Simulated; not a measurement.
# Ca4Si4Zn4, PBEsol: a self-consistent calculation at fixed positions

Program: an electronic-structure code (development build), plane waves with its own PAW datasets. The cell is a known structure type with other elements put in, at an estimated volume, with no exact symmetry. It was generated, and needn't be a real material.

## Input

Lengths are in Å, energies in eV and positions fractional. Keys for the starting density, mixing and convergence are left out.

```yaml
crystal:
  lattice:
    - [7.59361416, 0.03648118, -0.01033518]
    - [0.02162116, 4.39336595, 0.00615106]
    - [-0.01151715, 0.01156539, 8.36395943]
  atoms:
    - { symbol: Ca, position: [0.012562, 0.235731, 0.683272] }
    - { symbol: Ca, position: [0.48151, 0.766685, 0.175671] }
    - { symbol: Ca, position: [0.519137, 0.234426, 0.829984] }
    - { symbol: Ca, position: [0.989106, 0.750765, 0.318296] }
    - { symbol: Si, position: [0.270144, 0.251629, 0.389336] }
    - { symbol: Si, position: [0.224697, 0.762717, 0.880624] }
    - { symbol: Si, position: [0.764386, 0.245672, 0.119033] }
    - { symbol: Si, position: [0.747681, 0.743732, 0.612111] }
    - { symbol: Zn, position: [0.143811, 0.252383, 0.067232] }
    - { symbol: Zn, position: [0.355056, 0.749584, 0.553957] }
    - { symbol: Zn, position: [0.645531, 0.243556, 0.42929] }
    - { symbol: Zn, position: [0.863393, 0.764213, 0.945947] }
kpoints:
  mp_grid: { grid: [3, 4, 2], shift: [0.5, 0.5, 0.5] }
magnetization:
  spin_polarized: false
scf:
  occupations: { method: gaussian, width: 0.053 }
  lower_state_search: "off"
hamiltonian:
  pseudopotentials: { kind: paw }
  xc: pbesol
basis:
  ecutwfc: 420
```

## Result

- Free energy: -22788.1592 eV per cell, -1899.0133 eV per atom (its zero depends on the PAW datasets)
- Energy extrapolated to zero smearing: -22788.1592 eV per cell
- Valence electrons: 104
- k-points at the start of the run: 12
- Spin: not polarised

Electrons near each atom are the smooth valence density's integral over a sphere (radii in Å: Ca 1.40, Si 1.40, Zn 1.40). The spheres may overlap, only waves up to 11 Å⁻¹ are summed, and the values aren't ionic charges.

| Atom | Electrons |
|---|---|
| Ca 1 | 8.41 |
| Ca 2 | 8.41 |
| Ca 3 | 8.38 |
| Ca 4 | 8.42 |
| Si 5 | 3.08 |
| Si 6 | 3.07 |
| Si 7 | 3.10 |
| Si 8 | 3.04 |
| Zn 9 | 11.09 |
| Zn 10 | 11.08 |
| Zn 11 | 11.08 |
| Zn 12 | 11.10 |

Long-wave Fourier components of the smooth valence density, as the integral over the cell of the density times exp(-iG·r), in electrons:

| h k l | d, Å | Re | Im |
|---|---|---|---|
| 0 0 1 | 8.364 | 0.84 | -2.05 |
| 1 0 0 | 7.593 | 1.00 | -0.28 |
| 1 0 -1 | 5.630 | 11.4 | -0.40 |
| 1 0 1 | 5.614 | 11.2 | 1.12 |
| 0 1 0 | 4.393 | 3.42 | -0.01 |
| 0 0 2 | 4.182 | 11.8 | 0.64 |
| 0 1 1 | 3.894 | 5.56 | 0.26 |
| 0 1 -1 | 3.885 | -3.66 | -1.09 |
| 1 1 0 | 3.819 | 0.53 | 1.52 |
| 2 0 0 | 3.797 | 10.5 | 0.15 |
| 1 -1 0 | 3.787 | -1.40 | 0.24 |
| 1 0 -2 | 3.667 | 14.4 | 1.17 |
| 1 0 2 | 3.659 | -16.0 | -1.95 |
| 1 1 1 | 3.475 | -20.4 | 1.88 |

This state isn't known to be the ground state.
